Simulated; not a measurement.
# Mo2O8S2Mn2, PBE +U: a self-consistent calculation at fixed positions

Program: an electronic-structure code (development build), plane waves with its own PAW datasets. The cell is a known structure type with other elements put in, at an estimated volume. It was generated, and needn't be a real material.

## Input

Lengths are in Å, energies in eV and positions fractional. Keys for the starting density, mixing and convergence are left out.

```yaml
crystal:
  lattice:
    - [6.60111435, 0.0, 0.0]
    - [0.0, 6.60111435, 0.0]
    - [0.0, 0.0, 5.02492055]
  atoms:
    - { symbol: Mo, position: [0.75, 0.25, 0.0] }
    - { symbol: Mo, position: [0.25, 0.75, 0.0] }
    - { symbol: O, position: [0.25, 0.9608, 0.2067] }
    - { symbol: O, position: [0.5392, 0.25, 0.2067] }
    - { symbol: O, position: [0.25, 0.5392, 0.2067] }
    - { symbol: O, position: [0.9608, 0.25, 0.2067] }
    - { symbol: O, position: [0.75, 0.0392, 0.7933] }
    - { symbol: O, position: [0.0392, 0.75, 0.7933] }
    - { symbol: O, position: [0.75, 0.4608, 0.7933] }
    - { symbol: O, position: [0.4608, 0.75, 0.7933] }
    - { symbol: S, position: [0.25, 0.25, 0.7091] }
    - { symbol: S, position: [0.75, 0.75, 0.2909] }
    - { symbol: Mn, position: [0.25, 0.25, 0.2704] }
    - { symbol: Mn, position: [0.75, 0.75, 0.7296] }
kpoints:
  mp_grid: { grid: [3, 3, 4], shift: [0.0, 0.0, 0.0] }
magnetization:
  spin_polarized: true
scf:
  occupations: { method: gaussian, width: 0.0691 }
hamiltonian:
  pseudopotentials: { kind: paw }
  xc: pbe
  hubbard:
    projectors: all-electron-ortho-atomic
    sites: [{ species: Mn, l: d, u_eff: 1.06 }]
basis:
  ecutwfc: 420
```

## Result

- Free energy: -24051.4963 eV per cell, -1717.9640 eV per atom (its zero depends on the PAW datasets)
- Energy extrapolated to zero smearing: -24051.4845 eV per cell
- Valence electrons: 118
- k-points at the start of the run: 19 (the crystal's symmetry wasn't imposed)
- Spin: collinear
- Total spin moment of the cell: about 0.0 μB

Electrons near each atom are the smooth valence density's integral over a sphere (radii in Å: Mo 1.40, O 0.95, S 1.32, Mn 1.40). The spheres may overlap, only waves up to 11 Å⁻¹ are summed, and the values aren't ionic charges. The spin moments are the program's own, from other spheres that don't overlap.

| Atom | Electrons | Spin moment, μB |
|---|---|---|
| Mo 1 | 14.74 | 0.00 |
| Mo 2 | 14.74 | 0.00 |
| O 3 | 5.79 | 0.00 |
| O 4 | 5.79 | 0.00 |
| O 5 | 5.79 | 0.00 |
| O 6 | 5.79 | 0.00 |
| O 7 | 5.79 | 0.00 |
| O 8 | 5.79 | 0.00 |
| O 9 | 5.79 | 0.00 |
| O 10 | 5.79 | 0.00 |
| S 11 | 5.19 | 0.02 |
| S 12 | 5.19 | -0.02 |
| Mn 13 | 15.02 | -2.49 |
| Mn 14 | 15.02 | 2.49 |

Long-wave Fourier components of the smooth valence density, as its integral over the cell times exp(-iG·r), in electrons:

| h k l | d, Å | Re | Im |
|---|---|---|---|
| 0 0 1 | 5.025 | 27.3 | 0.00 |
| 1 1 0 | 4.668 | -2.25 | 0.00 |
| 1 -1 0 | 4.668 | 2.25 | 0.00 |
| 0 1 1 | 3.998 | -30.7 | 0.00 |
| 0 1 -1 | 3.998 | 30.7 | 0.00 |
| 1 0 1 | 3.998 | -30.7 | 0.00 |
| 1 0 -1 | 3.998 | 30.7 | 0.00 |
| 1 1 1 | 3.420 | 23.8 | 0.00 |
| 1 1 -1 | 3.420 | 23.8 | 0.00 |
| 1 -1 1 | 3.420 | -23.8 | 0.00 |
| 1 -1 -1 | 3.420 | -23.8 | 0.00 |
| 0 2 0 | 3.301 | -46.0 | 0.00 |
| 2 0 0 | 3.301 | -46.0 | 0.00 |
| 0 2 1 | 2.759 | -10.6 | 0.00 |

This state isn't known to be the ground state.
